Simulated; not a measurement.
# Ir4Ge4Sr2, r2SCAN: a self-consistent calculation at fixed positions

Program: an electronic-structure code (development build), plane waves with its own PAW datasets. The cell is a known structure type with other elements put in, then strained and with its atoms displaced. It was generated, and needn't be a real material.

## Input

Lengths are in Å, energies in eV and positions fractional. Keys for the starting density, mixing and convergence are left out.

```yaml
crystal:
  lattice:
    - [4.332066, 0.001806, -0.024053]
    - [0.001806, 4.229845, -0.009534]
    - [-0.057239, -0.022688, 10.282439]
  atoms:
    - { symbol: Ir, position: [0.011227, 0.042657, 0.989808] }
    - { symbol: Ir, position: [0.529421, 0.51804, 0.980858] }
    - { symbol: Ge, position: [0.970162, 0.554238, 0.849304] }
    - { symbol: Ge, position: [0.507946, 0.980839, 0.12861] }
    - { symbol: Sr, position: [0.978281, 0.490655, 0.256335] }
    - { symbol: Sr, position: [0.48198, 0.039115, 0.743947] }
    - { symbol: Ge, position: [0.984913, 0.041797, 0.506207] }
    - { symbol: Ge, position: [0.483668, 0.489574, 0.528424] }
    - { symbol: Ir, position: [0.989438, 0.529764, 0.633746] }
    - { symbol: Ir, position: [0.483857, 0.028475, 0.361881] }
kpoints:
  mp_grid: { grid: [4, 4, 2], shift: [0.5, 0.5, 0.5] }
magnetization:
  spin_polarized: false
scf:
  occupations: { method: fermi_dirac, width: 0.0485 }
  lower_state_search: "off"
hamiltonian:
  pseudopotentials: { kind: paw }
  xc: r2scan
basis:
  ecutwfc: 500
```

## Result

- Free energy: -72121.7145 eV per cell, -7212.1715 eV per atom (its zero depends on the PAW datasets)
- Energy extrapolated to zero smearing: -72121.6955 eV per cell
- Valence electrons: 144
- k-points at the start of the run: 16
- Spin: not polarised

Electrons near each atom are the smooth valence density's integral over a sphere (radii in Å: Ir 1.40, Ge 1.40, Sr 1.40). The spheres may overlap, only waves up to 11 Å⁻¹ are summed, and the values aren't ionic charges.

| Atom | Electrons |
|---|---|
| Ir 1 | 15.98 |
| Ir 2 | 15.99 |
| Ge 3 | 13.67 |
| Ge 4 | 13.28 |
| Sr 5 | 8.09 |
| Sr 6 | 8.19 |
| Ge 7 | 13.21 |
| Ge 8 | 13.25 |
| Ir 9 | 16.49 |
| Ir 10 | 16.11 |

Long-wave Fourier components of the smooth valence density, as its integral over the cell times exp(-iG·r), in electrons:

| h k l | d, Å | Re | Im |
|---|---|---|---|
| 0 0 1 | 10.282 | 0.73 | 6.81 |
| 0 0 2 | 5.141 | 28.0 | -0.67 |
| 1 0 0 | 4.332 | 0.00 | 3.80 |
| 0 1 0 | 4.230 | -0.30 | -2.34 |
| 1 0 -1 | 4.008 | -0.13 | -18.0 |
| 1 0 1 | 3.976 | -2.88 | 24.6 |
| 0 1 -1 | 3.918 | 5.68 | 29.8 |
| 0 1 1 | 3.906 | -2.43 | -20.3 |
| 0 0 3 | 3.427 | 4.86 | 9.61 |
| 1 0 -2 | 3.331 | -0.85 | 0.21 |
| 1 0 2 | 3.295 | -1.34 | 0.96 |
| 0 1 -2 | 3.273 | 0.83 | -7.19 |
| 0 1 2 | 3.259 | 3.80 | -1.57 |
| 1 1 0 | 3.028 | -10.2 | -3.84 |

This state isn't known to be the ground state.
